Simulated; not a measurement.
# Ni2As4, a composed functional: a self-consistent calculation at fixed positions

Program: an electronic-structure code (development build), plane waves with its own PAW datasets. The cell is strained, with displaced atoms. It was generated, and needn't be a real material.

## Input

Lengths are in Å, energies in eV and positions fractional. Keys for the starting density, mixing and convergence are left out.

```yaml
crystal:
  lattice:
    - [4.812497, -0.022922, 0.089224]
    - [-0.027918, 5.952314, 0.043031]
    - [0.066471, 0.026321, 3.611497]
  atoms:
    - { symbol: Ni, position: [0.004363, 0.023912, 0.057224] }
    - { symbol: Ni, position: [0.506968, 0.491739, 0.518883] }
    - { symbol: As, position: [0.155432, 0.387776, 0.986471] }
    - { symbol: As, position: [0.783639, 0.64364, 0.997713] }
    - { symbol: As, position: [0.682741, 0.11353, 0.534703] }
    - { symbol: As, position: [0.312396, 0.903356, 0.484622] }
kpoints:
  mp_grid: { grid: [4, 3, 5], shift: [0.5, 0.5, 0.5] }
magnetization:
  spin_polarized: false
scf:
  occupations: { method: fermi_dirac }
  lower_state_search: "off"
hamiltonian:
  pseudopotentials: { kind: paw }
  xc:
    exchange: { pbe: { weight: 1.0, kappa: 0.547, mu: 0.2742 } }
    correlation: pbesol
basis:
  ecutwfc: 420
```

## Result

- Free energy: -31244.8921 eV per cell, -5207.4820 eV per atom (its zero depends on the PAW datasets)
- Energy extrapolated to zero smearing: -31244.8399 eV per cell
- Valence electrons: 96
- k-points at the start of the run: 30
- Spin: not polarised

Electrons near each atom are the smooth valence density's integral over a sphere (radii in Å: Ni 1.38, As 1.40). The spheres may overlap, only waves up to 11 Å⁻¹ are summed, and the values aren't ionic charges.

| Atom | Electrons |
|---|---|
| Ni 1 | 18.00 |
| Ni 2 | 17.78 |
| As 3 | 14.15 |
| As 4 | 14.13 |
| As 5 | 14.33 |
| As 6 | 14.28 |

Long-wave Fourier components of the smooth valence density, as the integral over the cell of the density times exp(-iG·r), in electrons:

| h k l | d, Å | Re | Im |
|---|---|---|---|
| 0 1 0 | 5.952 | 2.43 | -2.66 |
| 1 0 0 | 4.810 | -0.27 | 1.98 |
| 1 -1 0 | 3.759 | 18.3 | 1.57 |
| 1 1 0 | 3.723 | 14.1 | -4.69 |
| 0 0 1 | 3.609 | -0.58 | -1.01 |
| 0 1 1 | 3.107 | -1.76 | -5.44 |
| 0 1 -1 | 3.066 | -5.27 | 7.23 |
| 0 2 0 | 2.976 | 30.7 | -3.02 |
| 1 0 1 | 2.940 | 38.8 | -5.54 |
| 1 0 -1 | 2.837 | 42.9 | 7.11 |
| 1 1 1 | 2.642 | -26.2 | -6.86 |
| 1 -1 1 | 2.629 | 20.6 | 2.00 |
| 1 -1 -1 | 2.578 | 22.8 | 9.54 |
| 1 1 -1 | 2.544 | -18.2 | -0.08 |

This state isn't known to be the ground state. Spin polarisation was switched off, and a magnetic state may lie much lower.
